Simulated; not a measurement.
# P2, PBE: a self-consistent calculation at fixed positions

Program: an electronic-structure code (development build), plane waves with its own PAW datasets. The system is an isolated atom, molecule or cluster in a periodic box.

## Input

Lengths are in Å, energies in eV and positions fractional. Keys for the starting density, mixing and convergence are left out.

```yaml
crystal:
  lattice:
    - [9.776902, 0.0, 0.0]
    - [0.0, 7.613403, 0.0]
    - [0.0, 0.0, 8.084627]
  atoms:
    - { symbol: P, position: [0.597936, 0.333871, 0.206853] }
    - { symbol: P, position: [0.855207, 0.497573, 0.224853] }
kpoints:
  mp_grid: { grid: [1, 1, 1], shift: [0.0, 0.0, 0.0] }
magnetization:
  spin_polarized: false
scf:
  occupations: { method: fermi_dirac }
  lower_state_search: "off"
hamiltonian:
  pseudopotentials: { kind: paw }
  xc: pbe
basis:
  ecutwfc: 420
```

## Result

- Free energy: -1505.2488 eV per cell, -752.6244 eV per atom (its zero depends on the PAW datasets)
- Energy extrapolated to zero smearing: -1505.2308 eV per cell
- Valence electrons: 10
- k-points at the start of the run: 1
- Spin: not polarised

Electrons near each atom are the smooth valence density's integral over a sphere (radii in Å: P 1.39). The spheres may overlap, only waves up to 11 Å⁻¹ are summed, and the values aren't ionic charges.

| Atom | Electrons |
|---|---|
| P 1 | 3.70 |
| P 2 | 3.70 |

Long-wave Fourier components of the smooth valence density, as its integral over the cell times exp(-iG·r), in electrons:

| h k l | d, Å | Re | Im |
|---|---|---|---|
| 1 0 0 | 9.777 | -0.92 | 6.22 |
| 0 0 1 | 8.085 | 1.81 | -8.32 |
| 0 1 0 | 7.613 | -6.32 | -3.70 |
| 1 0 1 | 6.230 | 4.73 | 1.79 |
| 1 0 -1 | 6.230 | -5.64 | 0.38 |
| 1 1 0 | 6.007 | 1.28 | -1.59 |
| 1 -1 0 | 6.007 | -2.69 | -6.68 |
| 0 1 1 | 5.543 | -4.10 | 4.46 |
| 0 1 -1 | 5.543 | 2.00 | -6.13 |
| 2 0 0 | 4.888 | 0.09 | 0.03 |
| 1 1 1 | 4.822 | -0.86 | -1.07 |
| 1 1 -1 | 4.822 | 1.84 | 0.92 |
| 1 -1 1 | 4.822 | -5.98 | 1.01 |
| 1 -1 -1 | 4.822 | 5.19 | -3.52 |

This state isn't known to be the ground state.
